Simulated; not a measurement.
# HoRh2Co3, r2SCAN: a self-consistent calculation at fixed positions

Program: an electronic-structure code (development build), plane waves with its own PAW datasets. The cell is a known structure type with other elements put in, at an estimated volume. It was generated, and needn't be a real material.

## Input

Lengths are in Å, energies in eV and positions fractional. Keys for the starting density, mixing and convergence are left out.

```yaml
crystal:
  lattice:
    - [2.811555, 4.869751, 0.0]
    - [-2.811555, 4.869751, 0.0]
    - [0.0, 0.0, 3.103718]
  atoms:
    - { symbol: Ho, position: [0.0, 0.0, 0.0] }
    - { symbol: Rh, position: [0.3333, 0.3334, 0.0] }
    - { symbol: Rh, position: [0.6666, 0.6667, 0.0] }
    - { symbol: Co, position: [0.5, 0.5, 0.5] }
    - { symbol: Co, position: [0.5, 0.0, 0.5] }
    - { symbol: Co, position: [0.0, 0.5, 0.5] }
kpoints:
  mp_grid: { grid: [4, 4, 6], shift: [0.0, 0.0, 0.5] }
magnetization:
  spin_polarized: false
scf:
  occupations: { method: fermi_dirac }
  lower_state_search: standard
hamiltonian:
  pseudopotentials: { kind: paw }
  xc: r2scan
basis:
  ecutwfc: 500
```

## Result

- Free energy: -39549.0376 eV per cell, -6591.5063 eV per atom (its zero depends on the PAW datasets)
- Energy extrapolated to zero smearing: -39548.7055 eV per cell
- Valence electrons: 106
- k-points at the start of the run: 21
- Spin: not polarised

Electrons near each atom are the smooth valence density's integral over a sphere (radii in Å: Ho 1.40, Rh 1.40, Co 1.39). The spheres may overlap, only waves up to 11 Å⁻¹ are summed, and the values aren't ionic charges.

| Atom | Electrons |
|---|---|
| Ho 1 | 18.97 |
| Rh 2 | 17.01 |
| Rh 3 | 17.01 |
| Co 4 | 17.44 |
| Co 5 | 17.44 |
| Co 6 | 17.44 |

Long-wave Fourier components of the smooth valence density, as its integral over the cell times exp(-iG·r), in electrons:

| h k l | d, Å | Re | Im |
|---|---|---|---|
| 0 1 0 | 4.870 | -11.9 | 0.00 |
| 1 0 0 | 4.870 | -11.9 | 0.00 |
| 1 1 0 | 4.870 | -11.9 | 0.00 |
| 0 0 1 | 3.104 | -2.66 | 0.00 |
| 1 -1 0 | 2.812 | 20.8 | 0.01 |
| 1 2 0 | 2.812 | 20.8 | -0.01 |
| 2 1 0 | 2.812 | 20.8 | 0.01 |
| 0 1 1 | 2.617 | 14.5 | 0.00 |
| 0 1 -1 | 2.617 | 14.5 | 0.00 |
| 1 0 1 | 2.617 | 14.5 | 0.00 |
| 1 0 -1 | 2.617 | 14.5 | 0.00 |
| 1 1 1 | 2.617 | 14.5 | 0.00 |
| 1 1 -1 | 2.617 | 14.5 | 0.00 |
| 0 2 0 | 2.435 | 36.2 | 0.01 |

This state isn't known to be the ground state.
